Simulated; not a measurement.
# O2Se2La2Cu2, a composed functional: a self-consistent calculation at fixed positions

Program: an electronic-structure code (development build), plane waves with its own PAW datasets. The cell is a known structure type with other elements put in, at an estimated volume. It was generated, and needn't be a real material.

## Input

Lengths are in Å, energies in eV and positions fractional. Keys for the starting density, mixing and convergence are left out.

```yaml
crystal:
  lattice:
    - [4.110078, 0.0, 0.0]
    - [0.0, 4.110078, 0.0]
    - [0.0, 0.0, 8.760039]
  atoms:
    - { symbol: O, position: [0.25, 0.75, 0.0] }
    - { symbol: O, position: [0.75, 0.25, 0.0] }
    - { symbol: Se, position: [0.25, 0.25, 0.661] }
    - { symbol: Se, position: [0.75, 0.75, 0.339] }
    - { symbol: La, position: [0.25, 0.25, 0.1478] }
    - { symbol: La, position: [0.75, 0.75, 0.8522] }
    - { symbol: Cu, position: [0.25, 0.75, 0.5] }
    - { symbol: Cu, position: [0.75, 0.25, 0.5] }
kpoints:
  mp_grid: { grid: [5, 5, 2], shift: [0.5, 0.5, 0.0] }
magnetization:
  spin_polarized: false
scf:
  occupations: { method: methfessel_paxton, width: 0.0871 }
  lower_state_search: "off"
hamiltonian:
  pseudopotentials: { kind: paw }
  xc:
    exchange: { pbe: { weight: 1.0, kappa: 0.683, mu: 0.1224 } }
    correlation: pbesol
basis:
  ecutwfc: 420
```

## Result

- Free energy: -37471.3440 eV per cell, -4683.9180 eV per atom (its zero depends on the PAW datasets)
- Energy extrapolated to zero smearing: -37471.3440 eV per cell
- Valence electrons: 104
- k-points at the start of the run: 12
- Spin: not polarised

Electrons near each atom are the smooth valence density's integral over a sphere (radii in Å: O 0.95, Se 1.40, La 1.40, Cu 1.40). The spheres may overlap, only waves up to 11 Å⁻¹ are summed, and the values aren't ionic charges.

| Atom | Electrons |
|---|---|
| O 1 | 5.66 |
| O 2 | 5.66 |
| Se 3 | 15.16 |
| Se 4 | 15.16 |
| La 5 | 8.24 |
| La 6 | 8.24 |
| Cu 7 | 18.53 |
| Cu 8 | 18.53 |

Long-wave Fourier components of the smooth valence density, as its integral over the cell times exp(-iG·r), in electrons:

| h k l | d, Å | Re | Im |
|---|---|---|---|
| 0 0 1 | 8.760 | -29.6 | 0.00 |
| 0 0 2 | 4.380 | 28.8 | 0.00 |
| 0 1 1 | 3.721 | 12.1 | 0.00 |
| 0 1 -1 | 3.721 | -12.1 | 0.00 |
| 1 0 1 | 3.721 | 12.1 | 0.00 |
| 1 0 -1 | 3.721 | -12.1 | 0.00 |
| 0 1 2 | 2.997 | -27.3 | 0.00 |
| 0 1 -2 | 2.997 | 27.3 | 0.00 |
| 1 0 2 | 2.997 | -27.3 | 0.00 |
| 1 0 -2 | 2.997 | 27.3 | 0.00 |
| 0 0 3 | 2.920 | -5.82 | 0.00 |
| 1 1 0 | 2.906 | 8.66 | 0.00 |
| 1 -1 0 | 2.906 | -8.66 | 0.00 |
| 1 1 1 | 2.758 | -12.7 | 0.00 |

This state isn't known to be the ground state.
